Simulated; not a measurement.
# SrTe, r2SCAN: a self-consistent calculation at fixed positions

Program: an electronic-structure code (development build), plane waves with its own PAW datasets. The cell is a known structure type with other elements put in, at an estimated volume. It was generated, and needn't be a real material.

## Input

Lengths are in Å, energies in eV and positions fractional. Keys for the starting density, mixing and convergence are left out.

```yaml
crystal:
  lattice:
    - [0.0, 3.214557, 3.214557]
    - [3.214557, 0.0, 3.214557]
    - [3.214557, 3.214557, 0.0]
  atoms:
    - { symbol: Sr, position: [0.0, 0.0, 0.0] }
    - { symbol: Te, position: [0.5, 0.5, 0.5] }
kpoints:
  mp_grid: { grid: [5, 5, 5], shift: [0.0, 0.0, 0.0] }
magnetization:
  spin_polarized: false
scf:
  occupations: { method: fermi_dirac }
  lower_state_search: "off"
hamiltonian:
  pseudopotentials: { kind: paw }
  xc: r2scan
basis:
  ecutwfc: 500
```

## Result

- Free energy: -10553.8784 eV per cell, -5276.9392 eV per atom (its zero depends on the PAW datasets)
- Energy extrapolated to zero smearing: -10553.8784 eV per cell
- Valence electrons: 26
- k-points at the start of the run: 10
- Spin: not polarised

Electrons near each atom are the smooth valence density's integral over a sphere (radii in Å: Sr 1.40, Te 1.40). The spheres may overlap, only waves up to 11 Å⁻¹ are summed, and the values aren't ionic charges.

| Atom | Electrons |
|---|---|
| Sr 1 | 8.05 |
| Te 2 | 14.33 |

Long-wave Fourier components of the smooth valence density, as its integral over the cell times exp(-iG·r), in electrons:

| h k l | d, Å | Re | Im |
|---|---|---|---|
| 0 1 0 | 3.712 | -5.44 | 0.00 |
| 1 0 0 | 3.712 | -5.44 | 0.00 |
| 1 1 1 | 3.712 | -5.44 | 0.00 |
| 0 0 1 | 3.712 | -5.44 | 0.00 |
| 0 1 1 | 3.215 | 15.0 | 0.00 |
| 1 0 1 | 3.215 | 15.0 | 0.00 |
| 1 1 0 | 3.215 | 15.0 | 0.00 |
| 1 2 1 | 2.273 | 10.0 | 0.00 |
| 2 1 1 | 2.273 | 10.0 | 0.00 |
| 0 1 -1 | 2.273 | 10.0 | 0.00 |
| 1 0 -1 | 2.273 | 10.0 | 0.00 |
| 1 1 2 | 2.273 | 10.0 | 0.00 |
| 1 -1 0 | 2.273 | 10.0 | 0.00 |
| 0 1 2 | 1.938 | -3.48 | 0.00 |

This state isn't known to be the ground state.
